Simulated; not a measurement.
# PNa, a composed functional: a self-consistent calculation at fixed positions

Program: an electronic-structure code (development build), plane waves with its own PAW datasets. The cell is a known structure type with other elements put in, then strained and with its atoms displaced. It was generated, and needn't be a real material.

## Input

Lengths are in Å, energies in eV and positions fractional. Keys for the starting density, mixing and convergence are left out.

```yaml
crystal:
  lattice:
    - [0.022888, 2.776538, 2.664528]
    - [2.823633, 0.013299, 2.674117]
    - [2.837762, 2.800256, -0.000831]
  atoms:
    - { symbol: P, position: [0.526451, 0.497076, 0.503662] }
    - { symbol: Na, position: [0.025126, 0.01438, 0.989579] }
kpoints:
  mp_grid: { grid: [6, 6, 6], shift: [0.5, 0.5, 0.5] }
magnetization:
  spin_polarized: false
scf:
  occupations: { method: fermi_dirac }
  lower_state_search: "off"
hamiltonian:
  pseudopotentials: { kind: paw }
  xc: { exchange: rpw86, correlation: lyp }
basis:
  ecutwfc: 420
```

## Result

- Free energy: -2265.2297 eV per cell, -1132.6149 eV per atom (its zero depends on the PAW datasets)
- Energy extrapolated to zero smearing: -2265.1873 eV per cell
- Valence electrons: 14
- k-points at the start of the run: 108
- Spin: not polarised

Electrons near each atom are the smooth valence density's integral over a sphere (radii in Å: P 1.39, Na 1.40). The spheres may overlap, only waves up to 11 Å⁻¹ are summed, and the values aren't ionic charges.

| Atom | Electrons |
|---|---|
| P 1 | 4.12 |
| Na 2 | 8.50 |

Long-wave Fourier components of the smooth valence density, as its integral over the cell times exp(-iG·r), in electrons:

| h k l | d, Å | Re | Im |
|---|---|---|---|
| 0 0 1 | 3.195 | 4.81 | 0.50 |
| 1 1 1 | 3.194 | 4.74 | -0.90 |
| 0 1 0 | 3.175 | 4.80 | -0.65 |
| 1 0 0 | 3.160 | 4.78 | -0.74 |
| 0 1 1 | 2.819 | 7.99 | -0.17 |
| 1 0 1 | 2.782 | 7.84 | -0.87 |
| 1 1 0 | 2.670 | 7.38 | -1.74 |
| 1 1 2 | 1.993 | 5.58 | -0.68 |
| 1 -1 0 | 1.967 | 5.53 | -0.41 |
| 1 2 1 | 1.942 | 5.26 | -1.44 |
| 1 0 -1 | 1.935 | 5.30 | -1.18 |
| 0 1 -1 | 1.930 | 5.35 | -0.79 |
| 2 1 1 | 1.922 | 5.09 | -1.80 |
| 1 2 2 | 1.696 | 4.51 | -0.95 |

This state isn't known to be the ground state.
